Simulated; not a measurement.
# SnAg2Tb, r2SCAN: a self-consistent calculation at fixed positions

Program: an electronic-structure code (development build), plane waves with its own PAW datasets. The cell is a known structure type with other elements put in, then strained and with its atoms displaced. It was generated, and needn't be a real material.

## Input

Lengths are in Å, energies in eV and positions fractional. Keys for the starting density, mixing and convergence are left out.

```yaml
crystal:
  lattice:
    - [0.007009, 3.474409, 3.449433]
    - [3.456555, -0.026943, 3.483385]
    - [3.44314, 3.494946, -0.013528]
  atoms:
    - { symbol: Sn, position: [0.01083, 0.01769, 0.999256] }
    - { symbol: Ag, position: [0.207359, 0.261137, 0.24807] }
    - { symbol: Ag, position: [0.741708, 0.78532, 0.760744] }
    - { symbol: Tb, position: [0.488697, 0.501044, 0.472571] }
kpoints:
  mp_grid: { grid: [5, 5, 5], shift: [0.0, 0.5, 0.5] }
magnetization:
  spin_polarized: false
scf:
  occupations: { method: fermi_dirac }
  lower_state_search: standard
hamiltonian:
  pseudopotentials: { kind: paw }
  xc: r2scan
basis:
  ecutwfc: 500
```

## Result

- Free energy: -31199.1746 eV per cell, -7799.7937 eV per atom (its zero depends on the PAW datasets)
- Energy extrapolated to zero smearing: -31199.0908 eV per cell
- Valence electrons: 71
- k-points at the start of the run: 63
- Spin: not polarised

Electrons near each atom are the smooth valence density's integral over a sphere (radii in Å: Sn 1.40, Ag 1.40, Tb 1.40). The spheres may overlap, only waves up to 11 Å⁻¹ are summed, and the values aren't ionic charges.

| Atom | Electrons |
|---|---|
| Sn 1 | 12.30 |
| Ag 2 | 18.19 |
| Ag 3 | 18.19 |
| Tb 4 | 16.89 |

Long-wave Fourier components of the smooth valence density, as its integral over the cell times exp(-iG·r), in electrons:

| h k l | d, Å | Re | Im |
|---|---|---|---|
| 0 1 0 | 4.038 | -1.68 | -1.37 |
| 0 0 1 | 4.017 | -2.46 | -2.39 |
| 1 1 1 | 3.997 | -10.2 | -4.94 |
| 1 0 0 | 3.986 | -0.67 | -1.15 |
| 1 0 1 | 3.498 | -5.67 | -1.11 |
| 1 1 0 | 3.473 | -5.51 | -1.19 |
| 0 1 1 | 3.446 | -5.44 | 5.92 |
| 0 1 -1 | 2.481 | 37.7 | -5.06 |
| 1 -1 0 | 2.457 | 36.6 | 7.46 |
| 1 2 1 | 2.454 | 35.9 | -2.89 |
| 1 1 2 | 2.453 | 36.0 | 1.89 |
| 2 1 1 | 2.448 | 35.5 | 4.28 |
| 1 0 -1 | 2.439 | 36.9 | 2.50 |
| 1 -1 1 | 2.115 | -1.20 | -1.43 |

This state isn't known to be the ground state.
